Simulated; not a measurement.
# Ca4B4Mg4, r2SCAN: a self-consistent calculation at fixed positions

Program: an electronic-structure code (development build), plane waves with its own PAW datasets. The cell is a known structure type with other elements put in, at an estimated volume. It was generated, and needn't be a real material.

## Input

Lengths are in Å, energies in eV and positions fractional. Keys for the starting density, mixing and convergence are left out.

```yaml
crystal:
  lattice:
    - [7.04297, 0.0, 0.0]
    - [0.0, 4.174103, 0.0]
    - [0.0, 0.0, 7.848449]
  atoms:
    - { symbol: Ca, position: [0.01955, 0.25, 0.68067] }
    - { symbol: Ca, position: [0.48045, 0.75, 0.18067] }
    - { symbol: Ca, position: [0.51955, 0.25, 0.81933] }
    - { symbol: Ca, position: [0.98045, 0.75, 0.31933] }
    - { symbol: B, position: [0.27059, 0.25, 0.3856] }
    - { symbol: B, position: [0.22941, 0.75, 0.8856] }
    - { symbol: B, position: [0.77059, 0.25, 0.1144] }
    - { symbol: B, position: [0.72941, 0.75, 0.6144] }
    - { symbol: Mg, position: [0.14414, 0.25, 0.06382] }
    - { symbol: Mg, position: [0.35586, 0.75, 0.56382] }
    - { symbol: Mg, position: [0.64414, 0.25, 0.43618] }
    - { symbol: Mg, position: [0.85586, 0.75, 0.93618] }
kpoints:
  mp_grid: { grid: [3, 4, 3], shift: [0.5, 0.5, 0.0] }
magnetization:
  spin_polarized: false
scf:
  occupations: { method: fermi_dirac }
  lower_state_search: "off"
hamiltonian:
  pseudopotentials: { kind: paw }
  xc: r2scan
basis:
  ecutwfc: 500
```

## Result

- Free energy: -15615.4437 eV per cell, -1301.2870 eV per atom (its zero depends on the PAW datasets)
- Energy extrapolated to zero smearing: -15615.2793 eV per cell
- Valence electrons: 92
- k-points at the start of the run: 8
- Spin: not polarised

Electrons near each atom are the smooth valence density's integral over a sphere (radii in Å: Ca 1.40, B 1.15, Mg 1.40). The spheres may overlap, only waves up to 11 Å⁻¹ are summed, and the values aren't ionic charges.

| Atom | Electrons |
|---|---|
| Ca 1 | 8.47 |
| Ca 2 | 8.47 |
| Ca 3 | 8.47 |
| Ca 4 | 8.47 |
| B 5 | 2.37 |
| B 6 | 2.37 |
| B 7 | 2.37 |
| B 8 | 2.37 |
| Mg 9 | 9.02 |
| Mg 10 | 9.02 |
| Mg 11 | 9.02 |
| Mg 12 | 9.02 |

Long-wave Fourier components of the smooth valence density, as its integral over the cell times exp(-iG·r), in electrons:

| h k l | d, Å | Re | Im |
|---|---|---|---|
| 1 0 1 | 5.242 | 7.40 | 0.00 |
| 1 0 -1 | 5.242 | 7.40 | 0.00 |
| 0 0 2 | 3.924 | 5.56 | 0.00 |
| 0 1 1 | 3.685 | 6.59 | 0.00 |
| 0 1 -1 | 3.685 | -6.59 | 0.00 |
| 2 0 0 | 3.522 | 10.3 | 0.00 |
| 1 0 2 | 3.428 | -12.4 | 0.00 |
| 1 0 -2 | 3.428 | 12.4 | 0.00 |
| 1 1 1 | 3.265 | -15.3 | 0.00 |
| 1 1 -1 | 3.265 | -15.3 | 0.00 |
| 1 -1 1 | 3.265 | 15.3 | 0.00 |
| 1 -1 -1 | 3.265 | 15.3 | 0.00 |
| 2 0 1 | 3.213 | -4.74 | 0.00 |
| 2 0 -1 | 3.213 | 4.74 | 0.00 |

This state isn't known to be the ground state.
